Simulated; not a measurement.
# SrGe2Cd2, r2SCAN with spin-orbit coupling: a self-consistent calculation at fixed positions

Program: an electronic-structure code (development build), plane waves with its own PAW datasets. The cell is strained, with displaced atoms. It was generated, and needn't be a real material.

## Input

Lengths are in Å, energies in eV and positions fractional. Keys for the starting density, mixing and convergence are left out.

```yaml
crystal:
  lattice:
    - [0.061739, 4.458736, -0.057022]
    - [4.607151, 0.061739, -0.010372]
    - [2.347671, 2.332953, -6.026675]
  atoms:
    - { symbol: Sr, position: [0.984181, 0.996056, 0.016603] }
    - { symbol: Ge, position: [0.415062, 0.398462, 0.21401] }
    - { symbol: Ge, position: [0.612389, 0.63706, 0.764033] }
    - { symbol: Cd, position: [0.731321, 0.277855, 0.506171] }
    - { symbol: Cd, position: [0.263367, 0.753614, 0.488459] }
kpoints:
  mp_grid: { grid: [4, 4, 3], shift: [0.0, 0.0, 0.0] }
magnetization:
  noncollinear: true
  spin_orbit: true
scf:
  occupations: { method: fermi_dirac }
hamiltonian:
  pseudopotentials: { kind: paw_fr }
  xc: r2scan
basis:
  ecutwfc: 500
```

## Result

- Free energy: -28672.9481 eV per cell, -5734.5896 eV per atom (its zero depends on the PAW datasets)
- Energy extrapolated to zero smearing: -28672.9182 eV per cell
- Valence electrons: 78
- k-points at the start of the run: 26
- Spin: spinor wavefunctions, with every site's spin moment under 0.01 μB

Electrons near each atom are the smooth valence density's integral over a sphere (radii in Å: Sr 1.40, Ge 1.40, Cd 1.40). The spheres may overlap, only waves up to 11 Å⁻¹ are summed, and the values aren't ionic charges.

| Atom | Electrons |
|---|---|
| Sr 1 | 7.97 |
| Ge 2 | 12.89 |
| Ge 3 | 12.89 |
| Cd 4 | 18.76 |
| Cd 5 | 18.77 |

Long-wave Fourier components of the smooth valence density, as its integral over the cell times exp(-iG·r), in electrons:

| h k l | d, Å | Re | Im |
|---|---|---|---|
| 0 0 1 | 5.992 | -24.0 | -1.16 |
| 0 1 1 | 4.305 | -7.46 | -0.08 |
| 0 1 0 | 4.293 | -12.8 | 2.28 |
| 1 0 1 | 4.211 | -8.23 | 0.30 |
| 1 0 0 | 4.144 | -15.4 | 2.16 |
| 1 1 1 | 3.247 | -3.23 | -0.65 |
| 1 -1 0 | 3.160 | -2.73 | -2.31 |
| 0 1 2 | 3.023 | 8.99 | -0.27 |
| 1 0 2 | 3.012 | 16.5 | 0.11 |
| 0 1 -1 | 3.012 | 15.8 | -1.42 |
| 0 0 2 | 2.996 | 12.8 | -2.61 |
| 1 0 -1 | 2.938 | 17.0 | -0.41 |
| 1 1 2 | 2.880 | 32.5 | -1.76 |
| 1 1 0 | 2.830 | 33.6 | -2.33 |

This state isn't known to be the ground state.
